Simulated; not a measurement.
# Sr2ZnTe2, PBE: a self-consistent calculation at fixed positions

Program: an electronic-structure code (development build), plane waves with its own PAW datasets. The cell is a known structure type with other elements put in, at an estimated volume. It was generated, and needn't be a real material.

## Input

Lengths are in Å, energies in eV and positions fractional. Keys for the starting density, mixing and convergence are left out.

```yaml
crystal:
  lattice:
    - [0.0, 4.426397, 0.0]
    - [4.426397, 0.0, 0.0]
    - [2.213199, 2.213199, -7.422662]
  atoms:
    - { symbol: Sr, position: [0.3409, 0.3409, 0.3182] }
    - { symbol: Sr, position: [0.6591, 0.6591, 0.6818] }
    - { symbol: Zn, position: [0.0, 0.0, 0.0] }
    - { symbol: Te, position: [0.1449, 0.1449, 0.7102] }
    - { symbol: Te, position: [0.8551, 0.8551, 0.2898] }
kpoints:
  mp_grid: { grid: [4, 4, 3], shift: [0.5, 0.5, 0.5] }
magnetization:
  spin_polarized: false
scf:
  occupations: { method: methfessel_paxton, width: 0.1125 }
  lower_state_search: "off"
hamiltonian:
  pseudopotentials: { kind: paw }
  xc: pbe
basis:
  ecutwfc: 420
```

## Result

- Free energy: -24368.9422 eV per cell, -4873.7884 eV per atom (its zero depends on the PAW datasets)
- Energy extrapolated to zero smearing: -24368.9424 eV per cell
- Valence electrons: 64
- k-points at the start of the run: 16
- Spin: not polarised

Electrons near each atom are the smooth valence density's integral over a sphere (radii in Å: Sr 1.40, Zn 1.40, Te 1.40). The spheres may overlap, only waves up to 11 Å⁻¹ are summed, and the values aren't ionic charges.

| Atom | Electrons |
|---|---|
| Sr 1 | 8.15 |
| Sr 2 | 8.15 |
| Zn 3 | 11.94 |
| Te 4 | 14.55 |
| Te 5 | 14.55 |

Long-wave Fourier components of the smooth valence density, as its integral over the cell times exp(-iG·r), in electrons:

| h k l | d, Å | Re | Im |
|---|---|---|---|
| 0 0 1 | 7.423 | -3.07 | 0.00 |
| 0 1 0 | 4.242 | 17.6 | 0.00 |
| 0 1 1 | 4.242 | 17.6 | 0.00 |
| 1 0 0 | 4.242 | 17.6 | 0.00 |
| 1 0 1 | 4.242 | 17.6 | 0.00 |
| 0 0 2 | 3.711 | -17.5 | 0.00 |
| 0 1 2 | 3.299 | 0.27 | 0.00 |
| 1 0 2 | 3.299 | 0.27 | 0.00 |
| 0 1 -1 | 3.299 | 0.27 | 0.00 |
| 1 0 -1 | 3.299 | 0.27 | 0.00 |
| 1 1 1 | 3.130 | 37.7 | 0.00 |
| 1 -1 0 | 3.130 | 37.8 | 0.00 |
| 0 0 3 | 2.474 | 24.9 | 0.00 |
| 0 1 3 | 2.466 | 2.98 | 0.00 |

This state isn't known to be the ground state.
